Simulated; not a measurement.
# Gd2In2Au4, a composed functional: a self-consistent calculation at fixed positions

Program: an electronic-structure code (development build), plane waves with its own PAW datasets. The cell is strained, with displaced atoms. It was generated, and needn't be a real material.

## Input

Lengths are in Å, energies in eV and positions fractional. Keys for the starting density, mixing and convergence are left out.

```yaml
crystal:
  lattice:
    - [-6.730311, 3.361245, 3.378378]
    - [3.367755, 0.002251, 3.381327]
    - [3.368042, 3.365055, 0.001964]
  atoms:
    - { symbol: Gd, position: [0.252888, 0.743199, 0.772565] }
    - { symbol: Gd, position: [0.763347, 0.274284, 0.226948] }
    - { symbol: In, position: [0.007368, 0.025359, 0.949026] }
    - { symbol: In, position: [0.510808, 0.51686, 0.47389] }
    - { symbol: Au, position: [0.124494, 0.394075, 0.341587] }
    - { symbol: Au, position: [0.620844, 0.881198, 0.900343] }
    - { symbol: Au, position: [0.38823, 0.126916, 0.124873] }
    - { symbol: Au, position: [0.872386, 0.576365, 0.619366] }
kpoints:
  mp_grid: { grid: [3, 5, 5], shift: [0.0, 0.0, 0.5] }
magnetization:
  spin_polarized: false
scf:
  occupations: { method: fermi_dirac }
  lower_state_search: "off"
hamiltonian:
  pseudopotentials: { kind: paw }
  xc:
    exchange: { pbe: { weight: 1.0, kappa: 0.792, mu: 0.1803 } }
    correlation: pbesol
basis:
  ecutwfc: 420
```

## Result

- Free energy: -82140.2251 eV per cell, -10267.5281 eV per atom (its zero depends on the PAW datasets)
- Energy extrapolated to zero smearing: -82139.3808 eV per cell
- Valence electrons: 138
- k-points at the start of the run: 38
- Spin: not polarised

Electrons near each atom are the smooth valence density's integral over a sphere (radii in Å: Gd 1.40, In 1.40, Au 1.40). The spheres may overlap, only waves up to 11 Å⁻¹ are summed, and the values aren't ionic charges.

| Atom | Electrons |
|---|---|
| Gd 1 | 16.07 |
| Gd 2 | 16.11 |
| In 3 | 11.62 |
| In 4 | 11.63 |
| Au 5 | 18.03 |
| Au 6 | 18.03 |
| Au 7 | 17.99 |
| Au 8 | 18.06 |

Long-wave Fourier components of the smooth valence density, as its integral over the cell times exp(-iG·r), in electrons:

| h k l | d, Å | Re | Im |
|---|---|---|---|
| 1 0 0 | 7.780 | -0.39 | 1.18 |
| 0 1 0 | 4.073 | -6.11 | -3.15 |
| 1 -1 -1 | 4.063 | -2.53 | 4.19 |
| 0 0 1 | 4.059 | 6.91 | -2.60 |
| 0 1 1 | 3.894 | -1.13 | 3.86 |
| 1 0 -1 | 3.891 | -8.71 | -4.57 |
| 1 -1 0 | 3.891 | -14.8 | 1.76 |
| 2 0 0 | 3.890 | -4.37 | 0.32 |
| 1 1 0 | 3.380 | -11.6 | -6.79 |
| 2 -1 -1 | 3.366 | -11.2 | -1.02 |
| 1 0 1 | 3.364 | -11.8 | 1.27 |
| 1 1 1 | 3.095 | 1.34 | 7.58 |
| 2 0 -1 | 3.094 | 0.26 | -2.59 |
| 2 -1 0 | 3.087 | -0.86 | 0.20 |

This state isn't known to be the ground state.
